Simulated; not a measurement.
# P2Li5Zr, a composed functional: a self-consistent calculation at fixed positions

Program: an electronic-structure code (development build), plane waves with its own PAW datasets. The cell is a known structure type with other elements put in, at an estimated volume. It was generated, and needn't be a real material.

## Input

Lengths are in Å, energies in eV and positions fractional. Keys for the starting density, mixing and convergence are left out.

```yaml
crystal:
  lattice:
    - [4.138407, 0.0, 0.0]
    - [0.0, 4.138407, 0.0]
    - [0.0, 0.0, 5.744714]
  atoms:
    - { symbol: P, position: [0.5, 0.5, 0.0] }
    - { symbol: Li, position: [0.5, 0.0, 0.25] }
    - { symbol: Li, position: [0.0, 0.5, 0.25] }
    - { symbol: Li, position: [0.5, 0.0, 0.75] }
    - { symbol: Li, position: [0.0, 0.5, 0.75] }
    - { symbol: P, position: [0.0, 0.0, 0.5] }
    - { symbol: Li, position: [0.0, 0.0, 0.0] }
    - { symbol: Zr, position: [0.5, 0.5, 0.5] }
kpoints:
  mp_grid: { grid: [4, 4, 3], shift: [0.0, 0.0, 0.5] }
magnetization:
  spin_polarized: false
scf:
  occupations: { method: cold, width: 0.0364 }
  lower_state_search: "off"
hamiltonian:
  pseudopotentials: { kind: paw }
  xc: { exchange: r2scan, correlation: pbe }
basis:
  ecutwfc: 500
```

## Result

- Free energy: -6741.7126 eV per cell, -842.7141 eV per atom (its zero depends on the PAW datasets)
- Energy extrapolated to zero smearing: -6741.7126 eV per cell
- Valence electrons: 37
- k-points at the start of the run: 12
- Spin: not polarised

Electrons near each atom are the smooth valence density's integral over a sphere (radii in Å: P 1.39, Li 1.40, Zr 1.40). The spheres may overlap, only waves up to 11 Å⁻¹ are summed, and the values aren't ionic charges.

| Atom | Electrons |
|---|---|
| P 1 | 4.67 |
| Li 2 | 3.37 |
| Li 3 | 3.37 |
| Li 4 | 3.37 |
| Li 5 | 3.37 |
| P 6 | 4.71 |
| Li 7 | 2.67 |
| Zr 8 | 10.30 |

Long-wave Fourier components of the smooth valence density, as its integral over the cell times exp(-iG·r), in electrons:

| h k l | d, Å | Re | Im |
|---|---|---|---|
| 0 0 1 | 5.745 | -7.23 | 0.00 |
| 0 1 0 | 4.138 | -5.99 | 0.00 |
| 1 0 0 | 4.138 | -5.99 | 0.00 |
| 0 1 1 | 3.358 | 4.05 | 0.00 |
| 0 1 -1 | 3.358 | 4.05 | 0.00 |
| 1 0 1 | 3.358 | 4.05 | 0.00 |
| 1 0 -1 | 3.358 | 4.05 | 0.00 |
| 1 1 0 | 2.926 | 3.59 | 0.00 |
| 1 -1 0 | 2.926 | 3.59 | 0.00 |
| 0 0 2 | 2.872 | 3.15 | 0.00 |
| 1 1 1 | 2.607 | -3.28 | 0.00 |
| 1 1 -1 | 2.607 | -3.28 | 0.00 |
| 1 -1 1 | 2.607 | -3.28 | 0.00 |
| 1 -1 -1 | 2.607 | -3.28 | 0.00 |

This state isn't known to be the ground state.
